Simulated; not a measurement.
# I2K2O4F4, a composed functional: a self-consistent calculation at fixed positions

Program: an electronic-structure code (development build), plane waves with its own PAW datasets. The cell is a slab in vacuum. It was generated, and needn't be a real material.

## Input

Lengths are in Å, energies in eV and positions fractional. Keys for the starting density, mixing and convergence are left out.

```yaml
crystal:
  lattice:
    - [9.125054, 0.0, 0.0]
    - [-0.147997, 5.139343, 0.0]
    - [0.0, 0.0, 20.18779958]
  atoms:
    - { symbol: I, position: [0.558667, 0.477821, 0.51279681] }
    - { symbol: I, position: [0.194757, 0.526789, 0.4288322] }
    - { symbol: K, position: [0.883194, 0.022305, 0.47552707] }
    - { symbol: K, position: [0.225751, 0.020172, 0.57895362] }
    - { symbol: O, position: [0.742237, 0.326359, 0.52564663] }
    - { symbol: O, position: [0.276872, 0.700241, 0.49655789] }
    - { symbol: O, position: [0.01687, 0.690976, 0.42104638] }
    - { symbol: O, position: [0.483282, 0.316863, 0.44671488] }
    - { symbol: F, position: [0.468464, 0.199695, 0.5777955] }
    - { symbol: F, position: [0.968435, 0.851269, 0.57894769] }
    - { symbol: F, position: [0.107738, 0.264426, 0.48807586] }
    - { symbol: F, position: [0.658775, 0.756317, 0.45723882] }
kpoints:
  mp_grid: { grid: [2, 4, 1], shift: [0.5, 0.5, 0.0] }
magnetization:
  spin_polarized: false
scf:
  occupations: { method: gaussian, width: 0.0332 }
  lower_state_search: "off"
hamiltonian:
  pseudopotentials: { kind: paw }
  xc: { exchange: pbe, correlation: lda }
efield:
  axis: 3
  dipole_correction: true
basis:
  ecutwfc: 420
```

## Result

- Free energy: -23827.7092 eV per cell, -1985.6424 eV per atom (its zero depends on the PAW datasets)
- Energy extrapolated to zero smearing: -23827.7092 eV per cell
- Valence electrons: 104
- k-points at the start of the run: 4
- Spin: not polarised

Electrons near each atom are the smooth valence density's integral over a sphere (radii in Å: I 1.40, K 1.40, O 0.95, F 0.96). The spheres may overlap, only waves up to 11 Å⁻¹ are summed, and the values aren't ionic charges.

| Atom | Electrons |
|---|---|
| I 1 | 15.89 |
| I 2 | 15.69 |
| K 3 | 8.01 |
| K 4 | 7.92 |
| O 5 | 5.63 |
| O 6 | 5.72 |
| O 7 | 5.62 |
| O 8 | 5.82 |
| F 9 | 6.70 |
| F 10 | 6.62 |
| F 11 | 6.73 |
| F 12 | 6.71 |

Long-wave Fourier components of the smooth valence density, as the integral over the cell of the density times exp(-iG·r), in electrons:

| h k l | d, Å | Re | Im |
|---|---|---|---|
| 0 0 1 | 20.188 | -97.0 | -2.65 |
| 0 0 2 | 10.094 | 78.0 | 5.20 |
| 1 0 0 | 9.121 | -1.44 | -10.8 |
| 1 0 1 | 8.312 | -0.06 | 4.84 |
| 1 0 -1 | 8.312 | 4.84 | 12.4 |
| 1 0 2 | 6.768 | -0.47 | 3.75 |
| 1 0 -2 | 6.768 | -9.24 | -9.61 |
| 0 0 3 | 6.729 | -52.0 | -7.54 |
| 1 0 3 | 5.415 | 2.34 | -12.4 |
| 1 0 -3 | 5.415 | 13.3 | 3.70 |
| 0 1 0 | 5.139 | -15.3 | -1.82 |
| 0 0 4 | 5.047 | 25.7 | 9.51 |
| 0 1 1 | 4.981 | 19.7 | 13.3 |
| 0 1 -1 | 4.981 | 10.3 | -8.64 |

This state isn't known to be the ground state.
